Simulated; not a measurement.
# SrVO3, r2SCAN50: a self-consistent calculation at fixed positions

Program: an electronic-structure code (development build), plane waves with its own PAW datasets. The cell is strained, with displaced atoms. It was generated, and needn't be a real material.

## Input

Lengths are in Å, energies in eV and positions fractional. Keys for the starting density, mixing and convergence are left out.

```yaml
crystal:
  lattice:
    - [3.848368, -0.060309, -0.000522]
    - [-0.060309, 3.802051, -0.145467]
    - [-0.000522, -0.145467, 3.844542]
  atoms:
    - { symbol: Sr, position: [0.502588, 0.496976, 0.491081] }
    - { symbol: V, position: [0.986378, 0.999899, 0.003215] }
    - { symbol: O, position: [0.501572, 0.010826, 0.00695] }
    - { symbol: O, position: [0.994228, 0.496238, 0.997711] }
    - { symbol: O, position: [0.996529, 0.993768, 0.50312] }
kpoints:
  mp_grid: { grid: [3, 3, 3], shift: [0, 0, 0] }
magnetization:
  spin_polarized: false
scf:
  occupations: { method: fermi_dirac }
hamiltonian:
  pseudopotentials: { kind: paw }
  xc: r2scan50
basis:
  ecutwfc: 500
```

## Result

The hybrid ran on the mesh above. Its free energy and density were then corrected to a 5×5×5 mesh, by adding the change that an r2SCAN run showed between the two meshes.

- Free energy: -8177.1340 eV per cell, -1635.4268 eV per atom (its zero depends on the PAW datasets)
- Valence electrons: 41
- k-points at the start of the run: 14
- Spin: not polarised

Electrons near each atom are the smooth valence density's integral over a sphere (radii in Å: Sr 1.40, V 1.40, O 0.95). The spheres may overlap, only waves up to 11 Å⁻¹ are summed, and the values aren't ionic charges.

| Atom | Electrons |
|---|---|
| Sr 1 | 8.06 |
| V 2 | 13.44 |
| O 3 | 5.83 |
| O 4 | 5.84 |
| O 5 | 5.83 |

Long-wave Fourier components of the smooth valence density, as its integral over the cell times exp(-iG·r), in electrons:

| h k l | d, Å | Re | Im |
|---|---|---|---|
| 1 0 0 | 3.847 | 8.52 | 1.26 |
| 0 0 1 | 3.836 | 8.56 | -0.57 |
| 0 1 0 | 3.792 | 8.53 | -0.38 |
| 0 1 -1 | 2.806 | 7.59 | -0.40 |
| 1 -1 0 | 2.744 | 7.34 | 0.13 |
| 1 0 -1 | 2.719 | 7.23 | 0.28 |
| 1 0 1 | 2.714 | 7.23 | 1.09 |
| 1 1 0 | 2.659 | 7.08 | 0.98 |
| 0 1 1 | 2.600 | 6.83 | -0.55 |
| 1 -1 1 | 2.291 | -7.58 | 0.35 |
| 1 1 -1 | 2.244 | -7.33 | 0.51 |
| 1 -1 -1 | 2.178 | -7.01 | 0.55 |
| 1 1 1 | 2.131 | -6.71 | 0.26 |
| 2 0 0 | 1.923 | 15.8 | 1.10 |

This state isn't known to be the ground state.
